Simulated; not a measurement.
# AsPLi2Be2, PBE: a self-consistent calculation at fixed positions

Program: an electronic-structure code (development build), plane waves with its own PAW datasets. The cell is a crystal's, with a point defect. It was generated, and needn't be a real material.

## Input

Lengths are in Å, energies in eV and positions fractional. Keys for the starting density, mixing and convergence are left out.

```yaml
crystal:
  lattice:
    - [3.685975, -0.001838, 0.008218]
    - [-0.001838, 3.680562, 0.001561]
    - [0.013633, 0.002589, 6.112215]
  atoms:
    - { symbol: As, position: [0.990535, 0.563207, 0.756132] }
    - { symbol: P, position: [0.596005, 0.050336, 0.17566] }
    - { symbol: Li, position: [0.929851, 0.468469, 0.375413] }
    - { symbol: Li, position: [0.416412, 0.967769, 0.653027] }
    - { symbol: Be, position: [0.966217, 0.033877, 0.938859] }
    - { symbol: Be, position: [0.50351, 0.549967, 0.010474] }
kpoints:
  mp_grid: { grid: [5, 5, 3], shift: [0.5, 0.5, 0.0] }
magnetization:
  spin_polarized: false
scf:
  occupations: { method: fermi_dirac }
  lower_state_search: "off"
hamiltonian:
  pseudopotentials: { kind: paw }
  xc: pbe
basis:
  ecutwfc: 420
```

## Result

- Free energy: -6208.6961 eV per cell, -1034.7827 eV per atom (its zero depends on the PAW datasets)
- Energy extrapolated to zero smearing: -6208.6961 eV per cell
- Valence electrons: 30
- k-points at the start of the run: 38
- Spin: not polarised

Electrons near each atom are the smooth valence density's integral over a sphere (radii in Å: As 1.40, P 1.39, Li 1.40, Be 1.31). The spheres may overlap, only waves up to 11 Å⁻¹ are summed, and the values aren't ionic charges.

| Atom | Electrons |
|---|---|
| As 1 | 14.51 |
| P 2 | 4.83 |
| Li 3 | 2.87 |
| Li 4 | 2.94 |
| Be 5 | 2.48 |
| Be 6 | 2.17 |

Long-wave Fourier components of the smooth valence density, as its integral over the cell times exp(-iG·r), in electrons:

| h k l | d, Å | Re | Im |
|---|---|---|---|
| 0 0 1 | 6.112 | 1.93 | 10.7 |
| 1 0 0 | 3.686 | 9.32 | 2.28 |
| 0 1 0 | 3.681 | -7.94 | 3.70 |
| 1 0 1 | 3.163 | 1.07 | 10.5 |
| 0 1 1 | 3.154 | -4.39 | -8.36 |
| 0 1 -1 | 3.152 | 6.01 | 8.27 |
| 1 0 -1 | 3.150 | -2.50 | -9.01 |
| 0 0 2 | 3.056 | -11.0 | -0.35 |
| 1 -1 0 | 2.606 | -12.0 | -4.34 |
| 1 1 0 | 2.603 | -11.2 | 1.78 |
| 1 -1 1 | 2.399 | 5.92 | -6.17 |
| 1 1 1 | 2.398 | -0.41 | -5.85 |
| 1 -1 -1 | 2.395 | -2.33 | 7.66 |
| 1 1 -1 | 2.392 | 3.50 | 9.21 |

This state isn't known to be the ground state.
